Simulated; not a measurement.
# Rb2Hg2F6, a composed functional: a self-consistent calculation at fixed positions

Program: an electronic-structure code (development build), plane waves with its own PAW datasets. The cell is a slab in vacuum. It was generated, and needn't be a real material.

## Input

Lengths are in Å, energies in eV and positions fractional. Keys for the starting density, mixing and convergence are left out.

```yaml
crystal:
  lattice:
    - [4.489692, 0.0, 0.0]
    - [-0.021835, -4.525933, 0.0]
    - [0.0, 0.0, 23.94778721]
  atoms:
    - { symbol: Rb, position: [0.997215, 0.987647, 0.4531052] }
    - { symbol: Rb, position: [0.994333, 0.972994, 0.64506115] }
    - { symbol: Hg, position: [0.488959, 0.482672, 0.36020207] }
    - { symbol: Hg, position: [0.494824, 0.448662, 0.5494274] }
    - { symbol: F, position: [0.525659, 0.976173, 0.35493885] }
    - { symbol: F, position: [0.488108, 0.98393, 0.55330133] }
    - { symbol: F, position: [0.033463, 0.499188, 0.35578202] }
    - { symbol: F, position: [0.979295, 0.482224, 0.54523477] }
    - { symbol: F, position: [0.50274, 0.485931, 0.44952212] }
    - { symbol: F, position: [0.490384, 0.484209, 0.64373529] }
kpoints:
  mp_grid: { grid: [4, 4, 1], shift: [0.0, 0.5, 0.0] }
magnetization:
  spin_polarized: false
scf:
  occupations: { method: fermi_dirac }
  lower_state_search: "off"
hamiltonian:
  pseudopotentials: { kind: paw }
  xc: { exchange: { pbe: 0.16, rpw86: 0.84 }, correlation: lda }
efield:
  axis: 3
  dipole_correction: true
  amplitude: 0.094
basis:
  ecutwfc: 420
```

## Result

- Free energy: -39576.6356 eV per cell, -3957.6636 eV per atom (its zero depends on the PAW datasets)
- Energy extrapolated to zero smearing: -39576.6347 eV per cell
- Valence electrons: 100
- k-points at the start of the run: 8
- Spin: not polarised

Electrons near each atom are the smooth valence density's integral over a sphere (radii in Å: Rb 1.40, Hg 1.40, F 0.96). The spheres may overlap, only waves up to 11 Å⁻¹ are summed, and the values aren't ionic charges.

| Atom | Electrons |
|---|---|
| Rb 1 | 7.43 |
| Rb 2 | 7.41 |
| Hg 3 | 18.46 |
| Hg 4 | 18.46 |
| F 5 | 6.66 |
| F 6 | 6.70 |
| F 7 | 6.69 |
| F 8 | 6.69 |
| F 9 | 6.70 |
| F 10 | 6.65 |

Long-wave Fourier components of the smooth valence density, as its integral over the cell times exp(-iG·r), in electrons:

| h k l | d, Å | Re | Im |
|---|---|---|---|
| 0 0 1 | 23.948 | -78.2 | -8.29 |
| 0 0 2 | 11.974 | 28.9 | 6.98 |
| 0 0 3 | 7.983 | 14.0 | 5.75 |
| 0 0 4 | 5.987 | -25.6 | -22.3 |
| 0 0 5 | 4.790 | 8.33 | 31.7 |
| 0 1 0 | 4.526 | -31.6 | -5.57 |
| 1 0 0 | 4.490 | -32.3 | -1.51 |
| 0 1 1 | 4.447 | 25.5 | 12.7 |
| 0 1 -1 | 4.447 | 24.4 | -2.36 |
| 1 0 1 | 4.413 | 24.7 | 7.72 |
| 1 0 -1 | 4.413 | 26.2 | -5.86 |
| 0 1 2 | 4.234 | -11.3 | -11.1 |
| 0 1 -2 | 4.234 | -8.01 | 2.78 |
| 1 0 2 | 4.204 | -8.54 | -5.10 |

This state isn't known to be the ground state.
